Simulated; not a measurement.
# USe2, PBE: a self-consistent calculation at fixed positions

Program: an electronic-structure code (development build), plane waves with its own PAW datasets. The cell is a known structure type with other elements put in, at an estimated volume. It was generated, and needn't be a real material.

## Input

Lengths are in Å, energies in eV and positions fractional. Keys for the starting density, mixing and convergence are left out.

```yaml
crystal:
  lattice:
    - [3.692919, 0.0, 0.0]
    - [-1.84646, 3.198165, 0.0]
    - [0.0, 0.0, 6.411858]
  atoms:
    - { symbol: U, position: [0.0, 0.0, 0.0] }
    - { symbol: Se, position: [0.33333, 0.66667, 0.2491] }
    - { symbol: Se, position: [0.66667, 0.33333, 0.7509] }
kpoints:
  mp_grid: { grid: [6, 6, 3], shift: [0.0, 0.0, 0.5] }
magnetization:
  spin_polarized: false
scf:
  occupations: { method: fermi_dirac }
  lower_state_search: "off"
hamiltonian:
  pseudopotentials: { kind: paw }
  xc: pbe
basis:
  ecutwfc: 420
```

## Result

- Free energy: -25030.9758 eV per cell, -8343.6586 eV per atom (its zero depends on the PAW datasets)
- Energy extrapolated to zero smearing: -25030.8534 eV per cell
- Valence electrons: 46
- k-points at the start of the run: 17
- Spin: not polarised

Electrons near each atom are the smooth valence density's integral over a sphere (radii in Å: U 1.40, Se 1.40). The spheres may overlap, only waves up to 11 Å⁻¹ are summed, and the values aren't ionic charges.

| Atom | Electrons |
|---|---|
| U 1 | 11.17 |
| Se 2 | 15.34 |
| Se 3 | 15.34 |

Long-wave Fourier components of the smooth valence density, as the integral over the cell of the density times exp(-iG·r), in electrons:

| h k l | d, Å | Re | Im |
|---|---|---|---|
| 0 0 1 | 6.412 | 11.3 | 0.00 |
| 0 0 2 | 3.206 | -16.6 | 0.00 |
| 0 1 0 | 3.198 | -5.36 | 0.00 |
| 1 0 0 | 3.198 | -5.36 | 0.00 |
| 1 -1 0 | 3.198 | -5.36 | 0.00 |
| 0 1 1 | 2.862 | 23.2 | 0.00 |
| 0 1 -1 | 2.862 | -13.4 | 0.00 |
| 1 0 1 | 2.862 | -13.4 | 0.00 |
| 1 0 -1 | 2.862 | 23.2 | 0.00 |
| 1 -1 1 | 2.862 | 23.2 | 0.00 |
| 1 -1 -1 | 2.862 | -13.4 | 0.00 |
| 0 1 2 | 2.264 | 12.1 | 0.00 |
| 0 1 -2 | 2.264 | 11.5 | 0.00 |
| 1 0 2 | 2.264 | 11.5 | 0.00 |

This state isn't known to be the ground state.
